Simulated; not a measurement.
# TbIrO6Ba2, a composed functional: a self-consistent calculation at fixed positions

Program: an electronic-structure code (development build), plane waves with its own PAW datasets. The cell is a slab in vacuum. It was generated, and needn't be a real material.

## Input

Lengths are in Å, energies in eV and positions fractional. Keys for the starting density, mixing and convergence are left out.

```yaml
crystal:
  lattice:
    - [6.042675, 0.0, 0.0]
    - [3.122019, -5.237049, 0.0]
    - [0.0, 0.0, 16.916854]
  atoms:
    - { symbol: Tb, position: [0.823831, 0.778365, 0.2519] }
    - { symbol: Ir, position: [0.137095, 0.124682, 0.10835] }
    - { symbol: O, position: [0.984159, 0.42699, 0.173157] }
    - { symbol: O, position: [0.275107, 0.285517, 0.043984] }
    - { symbol: O, position: [0.28025, 0.799004, 0.034348] }
    - { symbol: O, position: [0.99668, 0.950405, 0.173385] }
    - { symbol: O, position: [0.452672, 0.971239, 0.179499] }
    - { symbol: O, position: [0.808274, 0.283906, 0.037456] }
    - { symbol: Ba, position: [0.447364, 0.472267, 0.181254] }
    - { symbol: Ba, position: [0.783711, 0.80075, 0.03514] }
kpoints:
  mp_grid: { grid: [4, 4, 1], shift: [0.0, 0.0, 0.0] }
magnetization:
  spin_polarized: false
scf:
  occupations: { method: fermi_dirac }
  lower_state_search: "off"
hamiltonian:
  pseudopotentials: { kind: paw }
  xc: { exchange: { rpw86: 0.5, rpbe: 0.5 }, correlation: pbesol }
basis:
  ecutwfc: 420
```

## Result

- Free energy: -37407.7889 eV per cell, -3740.7789 eV per atom (its zero depends on the PAW datasets)
- Energy extrapolated to zero smearing: -37407.3720 eV per cell
- Valence electrons: 92
- k-points at the start of the run: 10
- Spin: not polarised

Electrons near each atom are the smooth valence density's integral over a sphere (radii in Å: Tb 1.40, Ir 1.40, O 0.95, Ba 1.40). The spheres may overlap, only waves up to 11 Å⁻¹ are summed, and the values aren't ionic charges.

| Atom | Electrons |
|---|---|
| Tb 1 | 16.98 |
| Ir 2 | 16.31 |
| O 3 | 5.68 |
| O 4 | 5.56 |
| O 5 | 5.46 |
| O 6 | 5.66 |
| O 7 | 5.62 |
| O 8 | 5.46 |
| Ba 9 | 7.32 |
| Ba 10 | 7.28 |

Long-wave Fourier components of the smooth valence density, as the integral over the cell of the density times exp(-iG·r), in electrons:

| h k l | d, Å | Re | Im |
|---|---|---|---|
| 0 0 1 | 16.917 | 51.8 | -60.1 |
| 0 0 2 | 8.458 | -6.82 | -47.5 |
| 0 0 3 | 5.639 | -11.2 | -7.36 |
| 1 1 0 | 5.277 | -13.2 | -5.34 |
| 0 1 0 | 5.237 | 13.1 | 5.27 |
| 1 0 0 | 5.190 | 16.9 | 0.84 |
| 1 1 1 | 5.038 | -0.85 | 1.07 |
| 1 1 -1 | 5.038 | -1.26 | -23.7 |
| 0 1 1 | 5.003 | 16.5 | -15.9 |
| 0 1 -1 | 5.003 | 0.34 | 1.13 |
| 1 0 1 | 4.962 | 12.8 | -21.1 |
| 1 0 -1 | 4.962 | 3.93 | 3.38 |
| 1 1 2 | 4.477 | -2.62 | -10.7 |
| 1 1 -2 | 4.477 | 24.0 | -12.6 |

This state isn't known to be the ground state. Spin polarisation was switched off, and a magnetic state may lie much lower.
